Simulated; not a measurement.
# ScV2O8K3, a composed functional: a self-consistent calculation at fixed positions

Program: an electronic-structure code (development build), plane waves with its own PAW datasets. The cell is strained, with displaced atoms. It was generated, and needn't be a real material.

## Input

Lengths are in Å, energies in eV and positions fractional. Keys for the starting density, mixing and convergence are left out.

```yaml
crystal:
  lattice:
    - [5.75911672, -0.04320914, 0.02808457]
    - [-2.91697859, 5.06523506, -0.01246889]
    - [0.03642058, 0.00235606, 7.48746791]
  atoms:
    - { symbol: Sc, position: [0.00220097, 0.99293528, 0.4993201] }
    - { symbol: V, position: [0.6634883, 0.33045106, 0.74776278], spin: 2.0 }
    - { symbol: V, position: [0.33381796, 0.66736292, 0.25366547], spin: 2.0 }
    - { symbol: O, position: [0.66919928, 0.33655114, 0.95870066] }
    - { symbol: O, position: [0.3354515, 0.66423197, 0.03569928] }
    - { symbol: O, position: [0.3356719, 0.16233392, 0.66811054] }
    - { symbol: O, position: [0.83028551, 0.15987456, 0.66473532] }
    - { symbol: O, position: [0.82856307, 0.66028334, 0.66143096] }
    - { symbol: O, position: [0.16951463, 0.34006865, 0.33161617] }
    - { symbol: O, position: [0.17187447, 0.83213123, 0.33344803] }
    - { symbol: O, position: [0.66658742, 0.83387788, 0.33022897] }
    - { symbol: K, position: [0.66331594, 0.32617871, 0.30364314] }
    - { symbol: K, position: [0.33012197, 0.66769203, 0.69374134] }
    - { symbol: K, position: [0.00743801, 0.99830513, 0.00083427] }
kpoints:
  mp_grid: { grid: [4, 4, 3], shift: [0.5, 0.0, 0.5] }
magnetization:
  spin_polarized: true
scf:
  occupations: { method: fermi_dirac }
hamiltonian:
  pseudopotentials: { kind: paw }
  xc: { exchange: { rpw86: 0.59, rpbe: 0.41 }, correlation: pbe }
basis:
  ecutwfc: 420
```

## Result

- Free energy: -17242.8735 eV per cell, -1231.6338 eV per atom (its zero depends on the PAW datasets)
- Energy extrapolated to zero smearing: -17242.8735 eV per cell
- Valence electrons: 112
- k-points at the start of the run: 24
- Spin: collinear, with every site's spin moment under 0.01 μB

Electrons near each atom are the smooth valence density's integral over a sphere (radii in Å: Sc 1.40, V 1.40, O 0.95, K 1.40). The spheres may overlap, only waves up to 11 Å⁻¹ are summed, and the values aren't ionic charges.

| Atom | Electrons |
|---|---|
| Sc 1 | 9.99 |
| V 2 | 14.79 |
| V 3 | 14.78 |
| O 4 | 5.79 |
| O 5 | 5.73 |
| O 6 | 5.74 |
| O 7 | 5.70 |
| O 8 | 5.72 |
| O 9 | 5.72 |
| O 10 | 5.74 |
| O 11 | 5.72 |
| K 12 | 7.87 |
| K 13 | 7.88 |
| K 14 | 7.80 |

Long-wave Fourier components of the smooth valence density, as its integral over the cell times exp(-iG·r), in electrons:

| h k l | d, Å | Re | Im |
|---|---|---|---|
| 0 0 1 | 7.487 | -13.8 | -0.11 |
| 0 1 0 | 5.043 | -1.79 | 0.51 |
| 1 -1 0 | 5.033 | -2.69 | -0.69 |
| 1 0 0 | 4.969 | -2.80 | -0.55 |
| 1 -1 1 | 4.193 | 10.9 | 0.10 |
| 0 1 1 | 4.184 | 9.85 | -0.41 |
| 0 1 -1 | 4.181 | -23.7 | -0.63 |
| 1 -1 -1 | 4.162 | -23.4 | 0.21 |
| 1 0 1 | 4.157 | -23.4 | -0.30 |
| 1 0 -1 | 4.123 | 10.0 | -0.05 |
| 0 0 2 | 3.744 | -20.8 | -0.02 |
| 1 -1 2 | 3.016 | 19.3 | -1.11 |
| 0 1 2 | 3.007 | 18.6 | 0.50 |
| 0 1 -2 | 3.005 | 14.4 | 1.02 |

This state isn't known to be the ground state.
